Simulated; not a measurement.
# As4Mo4, RPBE: a self-consistent calculation at fixed positions

Program: an electronic-structure code (development build), plane waves with its own PAW datasets. The cell is a known structure type with other elements put in, at an estimated volume. It was generated, and needn't be a real material.

## Input

Lengths are in Å, energies in eV and positions fractional. Keys for the starting density, mixing and convergence are left out.

```yaml
crystal:
  lattice:
    - [1.84746302, 3.19989779, 0.0]
    - [-1.84746302, 3.19989779, 0.0]
    - [0.0, 0.0, 12.4513958]
  atoms:
    - { symbol: As, position: [0.0, 0.0, 0.0] }
    - { symbol: As, position: [0.0, 0.0, 0.5] }
    - { symbol: As, position: [0.3333, 0.3334, 0.75] }
    - { symbol: As, position: [0.6666, 0.6667, 0.25] }
    - { symbol: Mo, position: [0.3333, 0.3334, 0.125] }
    - { symbol: Mo, position: [0.6666, 0.6667, 0.625] }
    - { symbol: Mo, position: [0.3333, 0.3334, 0.375] }
    - { symbol: Mo, position: [0.6667, 0.6667, 0.875] }
kpoints:
  mp_grid: { grid: [6, 6, 2], shift: [0.0, 0.0, 0.5] }
magnetization:
  spin_polarized: false
scf:
  occupations: { method: fermi_dirac }
  lower_state_search: "off"
hamiltonian:
  pseudopotentials: { kind: paw }
  xc: rpbe
basis:
  ecutwfc: 420
```

## Result

- Free energy: -39298.5628 eV per cell, -4912.3204 eV per atom (its zero depends on the PAW datasets)
- Energy extrapolated to zero smearing: -39298.4031 eV per cell
- Valence electrons: 116
- k-points at the start of the run: 36
- Spin: not polarised

Electrons near each atom are the smooth valence density's integral over a sphere (radii in Å: As 1.40, Mo 1.40). The spheres may overlap, only waves up to 11 Å⁻¹ are summed, and the values aren't ionic charges.

| Atom | Electrons |
|---|---|
| As 1 | 14.35 |
| As 2 | 14.35 |
| As 3 | 14.34 |
| As 4 | 14.34 |
| Mo 5 | 12.56 |
| Mo 6 | 12.56 |
| Mo 7 | 12.56 |
| Mo 8 | 12.56 |

Long-wave Fourier components of the smooth valence density, as its integral over the cell times exp(-iG·r), in electrons:

| h k l | d, Å | Re | Im |
|---|---|---|---|
| 0 0 2 | 6.226 | -0.07 | 0.00 |
| 1 0 0 | 3.200 | -5.91 | -0.01 |
| 0 1 0 | 3.200 | -5.92 | 0.01 |
| 1 1 0 | 3.200 | -5.91 | 0.00 |
| 0 0 4 | 3.113 | 9.22 | 0.00 |
| 1 0 1 | 3.099 | -1.76 | 0.00 |
| 1 0 -1 | 3.099 | 1.77 | 0.00 |
| 0 1 1 | 3.099 | -1.76 | 0.00 |
| 0 1 -1 | 3.099 | 1.76 | 0.00 |
| 1 1 1 | 3.099 | 1.76 | 0.00 |
| 1 1 -1 | 3.099 | -1.76 | 0.00 |
| 1 0 2 | 2.846 | 29.0 | 0.01 |
| 1 0 -2 | 2.846 | 29.0 | 0.00 |
| 0 1 2 | 2.846 | 29.0 | 0.00 |

This state isn't known to be the ground state.
